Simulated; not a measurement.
# Bi4Pd6S4, PBE: a self-consistent calculation at fixed positions

Program: an electronic-structure code (development build), plane waves with its own PAW datasets. The cell is a known structure type with other elements put in, then strained and with its atoms displaced. It was generated, and needn't be a real material.

## Input

Lengths are in Å, energies in eV and positions fractional. Keys for the starting density, mixing and convergence are left out.

```yaml
crystal:
  lattice:
    - [-4.264416, 4.208062, 4.209429]
    - [4.253032, -4.228589, 4.218572]
    - [4.234298, 4.198472, -4.229956]
  atoms:
    - { symbol: Bi, position: [0.480711, 0.995217, 0.463342] }
    - { symbol: Bi, position: [0.03667, 0.007483, 0.02202] }
    - { symbol: Bi, position: [0.010824, 0.495949, 0.526275] }
    - { symbol: Bi, position: [0.505388, 0.504557, 0.007355] }
    - { symbol: Pd, position: [0.229506, 0.516866, 0.26549] }
    - { symbol: Pd, position: [0.758911, 0.978048, 0.211131] }
    - { symbol: Pd, position: [0.286518, 0.228242, 0.528298] }
    - { symbol: Pd, position: [0.204227, 0.745457, 0.97225] }
    - { symbol: Pd, position: [0.53746, 0.294319, 0.263166] }
    - { symbol: Pd, position: [0.931424, 0.180246, 0.756602] }
    - { symbol: S, position: [0.961053, 0.503507, 0.014917] }
    - { symbol: S, position: [0.014182, 0.946776, 0.50599] }
    - { symbol: S, position: [0.541031, 0.553246, 0.557441] }
    - { symbol: S, position: [0.481324, 0.979304, 0.914783] }
kpoints:
  mp_grid: { grid: [3, 3, 3], shift: [0.5, 0.0, 0.5] }
magnetization:
  spin_polarized: false
scf:
  occupations: { method: fermi_dirac }
  lower_state_search: "off"
hamiltonian:
  pseudopotentials: { kind: paw }
  xc: pbe
basis:
  ecutwfc: 420
```

## Result

- Free energy: -95035.4544 eV per cell, -6788.2467 eV per atom (its zero depends on the PAW datasets)
- Energy extrapolated to zero smearing: -95035.3857 eV per cell
- Valence electrons: 192
- k-points at the start of the run: 14
- Spin: not polarised

Electrons near each atom are the smooth valence density's integral over a sphere (radii in Å: Bi 1.40, Pd 1.40, S 1.32). The spheres may overlap, only waves up to 11 Å⁻¹ are summed, and the values aren't ionic charges.

| Atom | Electrons |
|---|---|
| Bi 1 | 12.81 |
| Bi 2 | 12.83 |
| Bi 3 | 12.73 |
| Bi 4 | 12.69 |
| Pd 5 | 17.55 |
| Pd 6 | 17.28 |
| Pd 7 | 17.54 |
| Pd 8 | 17.57 |
| Pd 9 | 17.33 |
| Pd 10 | 17.35 |
| S 11 | 5.65 |
| S 12 | 5.37 |
| S 13 | 5.38 |
| S 14 | 5.24 |

Long-wave Fourier components of the smooth valence density, as its integral over the cell times exp(-iG·r), in electrons:

| h k l | d, Å | Re | Im |
|---|---|---|---|
| 1 -1 0 | 5.994 | -0.74 | 16.3 |
| 1 0 -1 | 5.988 | 7.85 | -21.1 |
| 0 1 0 | 5.972 | 4.05 | -22.0 |
| 0 1 -1 | 5.966 | 0.38 | 22.2 |
| 0 0 1 | 5.951 | 1.63 | -24.8 |
| 1 0 0 | 5.937 | 2.58 | -23.5 |
| 1 -1 -1 | 4.244 | 1.19 | 4.90 |
| 1 1 -1 | 4.214 | 4.83 | -2.93 |
| 1 -1 1 | 4.203 | 0.48 | 2.35 |
| 2 -1 -1 | 3.464 | -12.4 | 27.6 |
| 1 -2 0 | 3.463 | 11.6 | 28.3 |
| 1 0 -2 | 3.453 | -6.73 | -23.9 |
| 1 -2 1 | 3.451 | -15.0 | -21.5 |
| 0 2 -1 | 3.450 | -15.1 | 27.1 |

This state isn't known to be the ground state.
